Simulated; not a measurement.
# Br6N6Hf6, PBE: a self-consistent calculation at fixed positions

Program: an electronic-structure code (development build), plane waves with its own PAW datasets. The cell is a slab in vacuum. It was generated, and needn't be a real material.

## Input

Lengths are in Å, energies in eV and positions fractional. Keys for the starting density, mixing and convergence are left out.

```yaml
crystal:
  lattice:
    - [4.09065, 0.0, 0.0]
    - [0.245942, -8.378561, 0.0]
    - [0.0, 0.0, 20.284783]
  atoms:
    - { symbol: Br, position: [0.264529, 0.339322, 0.132686] }
    - { symbol: Br, position: [0.208102, 0.359119, 0.299066] }
    - { symbol: Br, position: [0.234206, 0.338969, 0.479674] }
    - { symbol: Br, position: [0.746612, 0.661424, 0.049322] }
    - { symbol: Br, position: [0.720782, 0.660738, 0.218356] }
    - { symbol: Br, position: [0.727626, 0.645315, 0.388952] }
    - { symbol: "N", position: [0.233146, 0.96295, 0.127748] }
    - { symbol: "N", position: [0.253407, 0.969637, 0.302831] }
    - { symbol: "N", position: [0.265956, 0.950905, 0.469125] }
    - { symbol: "N", position: [0.783927, 0.031222, 0.042775] }
    - { symbol: "N", position: [0.744791, 0.035211, 0.219427] }
    - { symbol: "N", position: [0.742518, 0.031665, 0.39126] }
    - { symbol: Hf, position: [0.260465, 0.099119, 0.043391] }
    - { symbol: Hf, position: [0.231607, 0.096998, 0.217876] }
    - { symbol: Hf, position: [0.245145, 0.098072, 0.395912] }
    - { symbol: Hf, position: [0.746952, 0.89911, 0.133888] }
    - { symbol: Hf, position: [0.71374, 0.892513, 0.300744] }
    - { symbol: Hf, position: [0.713393, 0.879303, 0.471442] }
kpoints:
  mp_grid: { grid: [5, 2, 1], shift: [0.5, 0.0, 0.0] }
magnetization:
  spin_polarized: false
scf:
  occupations: { method: fermi_dirac }
  lower_state_search: "off"
hamiltonian:
  pseudopotentials: { kind: paw }
  xc: pbe
basis:
  ecutwfc: 420
```

## Result

- Free energy: -113354.1082 eV per cell, -6297.4505 eV per atom (its zero depends on the PAW datasets)
- Energy extrapolated to zero smearing: -113354.1080 eV per cell
- Valence electrons: 228
- k-points at the start of the run: 6
- Spin: not polarised

Electrons near each atom are the smooth valence density's integral over a sphere (radii in Å: Br 1.40, N 1.02, Hf 1.40). The spheres may overlap, only waves up to 11 Å⁻¹ are summed, and the values aren't ionic charges.

| Atom | Electrons |
|---|---|
| Br 1 | 6.12 |
| Br 2 | 6.10 |
| Br 3 | 6.10 |
| Br 4 | 6.11 |
| Br 5 | 6.20 |
| Br 6 | 6.14 |
| N 7 | 5.10 |
| N 8 | 5.15 |
| N 9 | 5.12 |
| N 10 | 4.90 |
| N 11 | 5.17 |
| N 12 | 5.08 |
| Hf 13 | 24.12 |
| Hf 14 | 24.44 |
| Hf 15 | 24.47 |
| Hf 16 | 24.40 |
| Hf 17 | 24.47 |
| Hf 18 | 24.33 |

Long-wave Fourier components of the smooth valence density, as the integral over the cell of the density times exp(-iG·r), in electrons:

| h k l | d, Å | Re | Im |
|---|---|---|---|
| 0 0 1 | 20.285 | -9.48 | -140 |
| 0 0 2 | 10.142 | 7.41 | -0.36 |
| 0 1 0 | 8.379 | 123 | 4.75 |
| 0 1 1 | 7.744 | 0.35 | -88.4 |
| 0 1 -1 | 7.744 | -5.55 | 64.3 |
| 0 0 3 | 6.762 | -11.4 | -46.1 |
| 0 1 2 | 6.460 | 2.71 | -1.55 |
| 0 1 -2 | 6.460 | 4.29 | -0.08 |
| 0 1 3 | 5.262 | -6.59 | -40.1 |
| 0 1 -3 | 5.262 | -4.12 | 13.1 |
| 0 0 4 | 5.071 | 10.5 | 4.91 |
| 0 1 4 | 4.338 | 7.90 | 3.48 |
| 0 1 -4 | 4.338 | 2.03 | -5.89 |
| 0 2 0 | 4.189 | 45.5 | 3.10 |

This state isn't known to be the ground state.
